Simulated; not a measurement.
# ScAu, PBE: a self-consistent calculation at fixed positions

Program: an electronic-structure code (development build), plane waves with its own PAW datasets. The cell is strained, with displaced atoms. It was generated, and needn't be a real material.

## Input

Lengths are in Å, energies in eV and positions fractional. Keys for the starting density, mixing and convergence are left out.

```yaml
crystal:
  lattice:
    - [3.332226, -0.013981, 0.027079]
    - [-0.013981, 3.37264, -0.032666]
    - [0.027079, -0.032666, 3.344254]
  atoms:
    - { symbol: Sc, position: [0.426163, 0.428766, 0.535661] }
    - { symbol: Au, position: [0.938437, 0.918157, 0.053755] }
kpoints:
  mp_grid: { grid: [5, 5, 5], shift: [0.0, 0.5, 0.5] }
magnetization:
  spin_polarized: false
scf:
  occupations: { method: methfessel_paxton, width: 0.0436 }
  lower_state_search: "off"
hamiltonian:
  pseudopotentials: { kind: paw }
  xc: pbe
basis:
  ecutwfc: 420
```

## Result

- Free energy: -15286.6828 eV per cell, -7643.3414 eV per atom (its zero depends on the PAW datasets)
- Energy extrapolated to zero smearing: -15286.6827 eV per cell
- Valence electrons: 30
- k-points at the start of the run: 63
- Spin: not polarised

Electrons near each atom are the smooth valence density's integral over a sphere (radii in Å: Sc 1.40, Au 1.40). The spheres may overlap, only waves up to 11 Å⁻¹ are summed, and the values aren't ionic charges.

| Atom | Electrons |
|---|---|
| Sc 1 | 9.57 |
| Au 2 | 17.97 |

Long-wave Fourier components of the smooth valence density, as its integral over the cell times exp(-iG·r), in electrons:

| h k l | d, Å | Re | Im |
|---|---|---|---|
| 0 1 0 | 3.372 | 4.98 | 3.35 |
| 0 0 1 | 3.344 | 5.39 | -2.73 |
| 1 0 0 | 3.332 | 5.71 | 1.75 |
| 0 1 -1 | 2.397 | 9.99 | 10.0 |
| 1 -1 0 | 2.380 | 14.0 | -1.07 |
| 1 0 1 | 2.379 | 13.9 | 1.64 |
| 1 1 0 | 2.361 | 8.62 | 11.0 |
| 0 1 1 | 2.352 | 13.6 | 2.66 |
| 1 0 -1 | 2.341 | 10.5 | 9.01 |
| 1 -1 1 | 1.962 | 2.09 | -2.19 |
| 1 1 -1 | 1.930 | 0.48 | 2.62 |
| 1 1 1 | 1.926 | 2.48 | 1.00 |
| 1 -1 -1 | 1.916 | 2.54 | 0.42 |
| 0 2 0 | 1.686 | 4.50 | 6.68 |

This state isn't known to be the ground state.
